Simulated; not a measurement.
# SnSiH8, RPBE: a self-consistent calculation at fixed positions

Program: an electronic-structure code (development build), plane waves with its own PAW datasets. The cell is a crystal's, with a point defect. It was generated, and needn't be a real material.

## Input

Lengths are in Å, energies in eV and positions fractional. Keys for the starting density, mixing and convergence are left out.

```yaml
crystal:
  lattice:
    - [0.025125, 4.45132, -0.037035]
    - [4.320161, -2.201145, 0.035534]
    - [-0.166313, 2.287015, -7.519056]
  atoms:
    - { symbol: Sn, position: [0.922694, 0.749993, 0.763558] }
    - { symbol: Si, position: [0.126635, 0.268751, 0.230596] }
    - { symbol: H, position: [0.989678, 0.482419, 0.805909] }
    - { symbol: H, position: [0.310386, 0.07227, 0.68872] }
    - { symbol: H, position: [0.007821, 0.547191, 0.20238] }
    - { symbol: H, position: [0.727685, 0.961581, 0.300091] }
    - { symbol: H, position: [0.751278, 0.636339, 0.574718] }
    - { symbol: H, position: [0.690941, 0.890156, 0.930868] }
    - { symbol: H, position: [0.237598, 0.348623, 0.417273] }
    - { symbol: H, position: [0.353655, 0.181154, 0.064238] }
kpoints:
  mp_grid: { grid: [5, 4, 3], shift: [0.0, 0.0, 0.0] }
magnetization:
  spin_polarized: false
scf:
  occupations: { method: fermi_dirac }
  lower_state_search: "off"
hamiltonian:
  pseudopotentials: { kind: paw }
  xc: rpbe
basis:
  ecutwfc: 420
```

## Result

- Free energy: -6797.1087 eV per cell, -679.7109 eV per atom (its zero depends on the PAW datasets)
- Energy extrapolated to zero smearing: -6797.1087 eV per cell
- Valence electrons: 26
- k-points at the start of the run: 31
- Spin: not polarised

Electrons near each atom are the smooth valence density's integral over a sphere (radii in Å: Sn 1.40, Si 1.40, H 0.66). The spheres may overlap, only waves up to 11 Å⁻¹ are summed, and the values aren't ionic charges.

| Atom | Electrons |
|---|---|
| Sn 1 | 12.69 |
| Si 2 | 3.44 |
| H 3 | 0.75 |
| H 4 | 0.66 |
| H 5 | 0.62 |
| H 6 | 0.62 |
| H 7 | 0.65 |
| H 8 | 0.69 |
| H 9 | 0.65 |
| H 10 | 0.70 |

Long-wave Fourier components of the smooth valence density, as its integral over the cell times exp(-iG·r), in electrons:

| h k l | d, Å | Re | Im |
|---|---|---|---|
| 0 0 1 | 7.499 | 1.41 | 9.27 |
| 0 1 0 | 4.331 | -0.30 | 8.07 |
| 1 0 1 | 3.847 | -4.92 | 7.55 |
| 1 0 0 | 3.843 | 10.4 | 3.55 |
| 1 -1 1 | 3.837 | 10.6 | 2.95 |
| 0 1 -1 | 3.796 | 12.3 | 0.32 |
| 1 -1 0 | 3.785 | 5.95 | -7.30 |
| 0 0 2 | 3.749 | -11.7 | 1.29 |
| 0 1 1 | 3.706 | -10.8 | 0.79 |
| 1 -1 2 | 3.137 | -3.92 | 6.90 |
| 1 0 2 | 3.116 | -11.0 | -1.60 |
| 1 0 -1 | 3.110 | 5.28 | -6.14 |
| 1 -1 -1 | 3.054 | -9.78 | -3.48 |
| 0 1 -2 | 2.875 | 1.79 | -7.07 |

This state isn't known to be the ground state.
